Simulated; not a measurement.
# BaAlSiH, a composed functional: a self-consistent calculation at fixed positions

Program: an electronic-structure code (development build), plane waves with its own PAW datasets. The cell is a known structure type with other elements put in, then strained and with its atoms displaced. It was generated, and needn't be a real material.

## Input

Lengths are in Å, energies in eV and positions fractional. Keys for the starting density, mixing and convergence are left out.

```yaml
crystal:
  lattice:
    - [2.137069, 3.687348, 0.006597]
    - [-2.130298, 3.683438, 0.00105]
    - [0.006658, 0.0053, 5.089533]
  atoms:
    - { symbol: Ba, position: [0.025857, 0.972868, 0.972026] }
    - { symbol: Al, position: [0.680405, 0.676924, 0.539885] }
    - { symbol: Si, position: [0.326472, 0.358975, 0.436978] }
    - { symbol: H, position: [0.664182, 0.70878, 0.870071] }
kpoints:
  mp_grid: { grid: [3, 3, 2], shift: [0, 0, 0] }
magnetization:
  spin_polarized: false
scf:
  occupations: { method: gaussian, width: 0.0353 }
hamiltonian:
  pseudopotentials: { kind: paw }
  xc:
    exchange: pbe
    correlation: pbe
    exx: [{ coeff: 0.301, omega: 0.711 }, { coeff: 0.099 }]
basis:
  ecutwfc: 420
```

## Result

The hybrid ran on the mesh above. Its free energy and density were then corrected to a 5×5×4 mesh, by adding the change that a PBE run showed between the two meshes.

- Free energy: -7146.5898 eV per cell, -1786.6474 eV per atom (its zero depends on the PAW datasets)
- Valence electrons: 18
- k-points at the start of the run: 10
- Spin: not polarised

Electrons near each atom are the smooth valence density's integral over a sphere (radii in Å: Ba 1.40, Al 1.40, Si 1.40, H 0.66). The spheres may overlap, only waves up to 11 Å⁻¹ are summed, and the values aren't ionic charges.

| Atom | Electrons |
|---|---|
| Ba 1 | 7.42 |
| Al 2 | 2.28 |
| Si 3 | 3.35 |
| H 4 | 0.72 |

Long-wave Fourier components of the smooth valence density, as its integral over the cell times exp(-iG·r), in electrons:

| h k l | d, Å | Re | Im |
|---|---|---|---|
| 0 0 1 | 5.090 | 2.96 | 1.20 |
| 1 0 0 | 3.696 | 2.95 | -0.82 |
| 0 1 0 | 3.690 | 2.83 | 1.06 |
| 1 1 0 | 3.685 | 2.78 | 0.38 |
| 1 0 1 | 2.995 | 2.82 | 0.82 |
| 0 1 -1 | 2.989 | 5.11 | 0.74 |
| 1 1 1 | 2.988 | 4.56 | -0.61 |
| 1 0 -1 | 2.986 | 4.56 | -0.06 |
| 0 1 1 | 2.986 | 2.91 | 2.06 |
| 1 1 -1 | 2.982 | 2.76 | -1.18 |
| 0 0 2 | 2.545 | 2.66 | 1.76 |
| 1 -1 0 | 2.134 | 1.73 | -0.25 |
| 2 1 0 | 2.131 | 1.79 | -0.31 |
| 1 2 0 | 2.127 | 1.74 | -0.06 |

This state isn't known to be the ground state.
